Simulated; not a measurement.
# Br8S5, a composed functional: a self-consistent calculation at fixed positions

Program: an electronic-structure code (development build), plane waves with its own PAW datasets. The cell is disordered. It was generated, and needn't be a real material.

## Input

Lengths are in Å, energies in eV and positions fractional. Keys for the starting density, mixing and convergence are left out.

```yaml
crystal:
  lattice:
    - [6.505721, -0.686582, 0.816052]
    - [-1.824879, 7.61835, 0.17829]
    - [0.481182, -0.49665, 8.142222]
  atoms:
    - { symbol: Br, position: [0.519855, 0.364571, 0.561961] }
    - { symbol: Br, position: [0.716836, 0.936853, 0.830455] }
    - { symbol: S, position: [0.38121, 0.948961, 0.615711] }
    - { symbol: S, position: [0.571552, 0.171561, 0.107723] }
    - { symbol: Br, position: [0.872978, 0.137899, 0.463165] }
    - { symbol: Br, position: [0.173148, 0.149468, 0.947444] }
    - { symbol: S, position: [0.186652, 0.558041, 0.72449] }
    - { symbol: S, position: [0.305868, 0.399312, 0.262862] }
    - { symbol: Br, position: [0.305923, 0.779857, 0.177686] }
    - { symbol: Br, position: [0.622152, 0.519862, 0.920081] }
    - { symbol: Br, position: [0.811653, 0.827399, 0.181812] }
    - { symbol: Br, position: [0.92837, 0.738863, 0.528915] }
    - { symbol: S, position: [0.886054, 0.461643, 0.247671] }
kpoints:
  mp_grid: { grid: [3, 3, 3], shift: [0.0, 0.0, 0.5] }
magnetization:
  spin_polarized: false
scf:
  occupations: { method: fermi_dirac, width: 0.1302 }
  lower_state_search: "off"
hamiltonian:
  pseudopotentials: { kind: paw }
  xc: { exchange: r2scan, correlation: pbe }
basis:
  ecutwfc: 500
```

## Result

- Free energy: -26853.0987 eV per cell, -2065.6230 eV per atom (its zero depends on the PAW datasets)
- Energy extrapolated to zero smearing: -26852.5962 eV per cell
- Valence electrons: 86
- k-points at the start of the run: 14
- Spin: not polarised

Electrons near each atom are the smooth valence density's integral over a sphere (radii in Å: Br 1.40, S 1.32). The spheres may overlap, only waves up to 11 Å⁻¹ are summed, and the values aren't ionic charges.

| Atom | Electrons |
|---|---|
| Br 1 | 5.78 |
| Br 2 | 5.79 |
| S 3 | 4.67 |
| S 4 | 4.70 |
| Br 5 | 5.80 |
| Br 6 | 5.81 |
| S 7 | 4.69 |
| S 8 | 4.69 |
| Br 9 | 5.82 |
| Br 10 | 5.80 |
| Br 11 | 5.80 |
| Br 12 | 5.79 |
| S 13 | 4.71 |

Long-wave Fourier components of the smooth valence density, as its integral over the cell times exp(-iG·r), in electrons:

| h k l | d, Å | Re | Im |
|---|---|---|---|
| 0 0 1 | 8.026 | 0.74 | -3.83 |
| 0 1 0 | 7.401 | -0.08 | 1.02 |
| 1 0 0 | 6.124 | -2.97 | 4.39 |
| 1 -1 0 | 5.718 | 3.80 | -2.21 |
| 0 1 1 | 5.475 | 0.86 | 2.68 |
| 0 1 -1 | 5.407 | 2.69 | -2.80 |
| 1 0 1 | 5.360 | -4.09 | -4.44 |
| 1 -1 1 | 5.055 | 4.07 | 4.40 |
| 1 0 -1 | 4.491 | -6.44 | 2.92 |
| 1 -1 -1 | 4.340 | 5.32 | -0.80 |
| 1 1 0 | 4.108 | -0.50 | 8.17 |
| 0 0 2 | 4.013 | -0.65 | -6.99 |
| 1 1 1 | 3.864 | -3.33 | -6.13 |
| 1 -2 0 | 3.753 | -2.18 | 9.19 |

This state isn't known to be the ground state.
